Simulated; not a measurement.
# Tm2Te2, r2SCAN: a self-consistent calculation at fixed positions

Program: an electronic-structure code (development build), plane waves with its own PAW datasets. The cell is a crystal's, with a point defect. It was generated, and needn't be a real material.

## Input

Lengths are in Å, energies in eV and positions fractional. Keys for the starting density, mixing and convergence are left out.

```yaml
crystal:
  lattice:
    - [-3.153247, -0.010716, 3.162369]
    - [3.144575, -0.00833, 3.153696]
    - [0.002386, 6.302526, -0.019046]
  atoms:
    - { symbol: Tm, position: [0.011731, 0.006924, 0.996773] }
    - { symbol: Te, position: [0.49265, 0.512027, 0.489413] }
    - { symbol: Te, position: [0.976367, 0.987291, 0.489155] }
    - { symbol: Tm, position: [0.435778, 0.505182, 0.972466] }
kpoints:
  mp_grid: { grid: [4, 4, 3], shift: [0.5, 0.5, 0.0] }
magnetization:
  spin_polarized: false
scf:
  occupations: { method: fermi_dirac }
  lower_state_search: standard
hamiltonian:
  pseudopotentials: { kind: paw }
  xc: r2scan
basis:
  ecutwfc: 500
```

## Result

- Free energy: -39833.7599 eV per cell, -9958.4400 eV per atom (its zero depends on the PAW datasets)
- Energy extrapolated to zero smearing: -39833.4591 eV per cell
- Valence electrons: 78
- k-points at the start of the run: 24
- Spin: not polarised

Electrons near each atom are the smooth valence density's integral over a sphere (radii in Å: Tm 1.40, Te 1.40). The spheres may overlap, only waves up to 11 Å⁻¹ are summed, and the values aren't ionic charges.

| Atom | Electrons |
|---|---|
| Tm 1 | 20.94 |
| Te 2 | 14.08 |
| Te 3 | 14.09 |
| Tm 4 | 20.94 |

Long-wave Fourier components of the smooth valence density, as the integral over the cell of the density times exp(-iG·r), in electrons:

| h k l | d, Å | Re | Im |
|---|---|---|---|
| 0 0 1 | 6.302 | 13.2 | 2.11 |
| 1 0 0 | 4.466 | 1.34 | -7.54 |
| 0 1 0 | 4.454 | -0.01 | 1.68 |
| 1 0 -1 | 3.652 | 0.42 | -6.70 |
| 0 1 -1 | 3.643 | 0.23 | 0.80 |
| 1 0 1 | 3.635 | 2.98 | -11.5 |
| 0 1 1 | 3.631 | 0.29 | -4.53 |
| 1 1 0 | 3.158 | 50.5 | 5.91 |
| 0 0 2 | 3.151 | 51.0 | 8.82 |
| 1 -1 0 | 3.149 | 50.3 | 8.19 |
| 1 1 -1 | 2.830 | 12.3 | 0.33 |
| 1 -1 -1 | 2.818 | 12.1 | 2.67 |
| 1 1 1 | 2.817 | 10.7 | 3.47 |
| 1 -1 1 | 2.816 | 10.1 | 5.66 |

This state isn't known to be the ground state. Spin polarisation was switched off, and a magnetic state may lie much lower.
